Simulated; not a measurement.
# Ca3HgP, PBE: a self-consistent calculation at fixed positions

Program: an electronic-structure code (development build), plane waves with its own PAW datasets. The cell is a known structure type with other elements put in, at an estimated volume. It was generated, and needn't be a real material.

## Input

Lengths are in Å, energies in eV and positions fractional. Keys for the starting density, mixing and convergence are left out.

```yaml
crystal:
  lattice:
    - [4.991037, 0.0, 0.0]
    - [0.0, 4.991037, 0.0]
    - [0.0, 0.0, 4.991037]
  atoms:
    - { symbol: Ca, position: [0.0, 0.5, 0.5] }
    - { symbol: Ca, position: [0.5, 0.0, 0.5] }
    - { symbol: Ca, position: [0.5, 0.5, 0.0] }
    - { symbol: Hg, position: [0.5, 0.5, 0.5] }
    - { symbol: P, position: [0.0, 0.0, 0.0] }
kpoints:
  mp_grid: { grid: [4, 4, 4], shift: [0.0, 0.0, 0.0] }
magnetization:
  spin_polarized: false
scf:
  occupations: { method: fermi_dirac }
  lower_state_search: "off"
hamiltonian:
  pseudopotentials: { kind: paw }
  xc: pbe
basis:
  ecutwfc: 420
```

## Result

- Free energy: -20016.7262 eV per cell, -4003.3452 eV per atom (its zero depends on the PAW datasets)
- Energy extrapolated to zero smearing: -20016.6347 eV per cell
- Valence electrons: 55
- k-points at the start of the run: 10
- Spin: not polarised

Electrons near each atom are the smooth valence density's integral over a sphere (radii in Å: Ca 1.40, Hg 1.40, P 1.39). The spheres may overlap, only waves up to 11 Å⁻¹ are summed, and the values aren't ionic charges.

| Atom | Electrons |
|---|---|
| Ca 1 | 8.79 |
| Ca 2 | 8.79 |
| Ca 3 | 8.79 |
| Hg 4 | 19.30 |
| P 5 | 4.13 |

Long-wave Fourier components of the smooth valence density, as its integral over the cell times exp(-iG·r), in electrons:

| h k l | d, Å | Re | Im |
|---|---|---|---|
| 0 0 1 | 4.991 | -20.8 | 0.00 |
| 0 1 0 | 4.991 | -20.8 | 0.00 |
| 1 0 0 | 4.991 | -20.8 | 0.00 |
| 0 1 1 | 3.529 | 10.3 | 0.00 |
| 0 1 -1 | 3.529 | 10.3 | 0.00 |
| 1 0 1 | 3.529 | 10.3 | 0.00 |
| 1 0 -1 | 3.529 | 10.3 | 0.00 |
| 1 1 0 | 3.529 | 10.3 | 0.00 |
| 1 -1 0 | 3.529 | 10.3 | 0.00 |
| 1 1 1 | 2.882 | 5.87 | 0.00 |
| 1 1 -1 | 2.882 | 5.87 | 0.00 |
| 1 -1 1 | 2.882 | 5.87 | 0.00 |
| 1 -1 -1 | 2.882 | 5.87 | 0.00 |
| 0 0 2 | 2.495 | 25.5 | 0.00 |

This state isn't known to be the ground state.
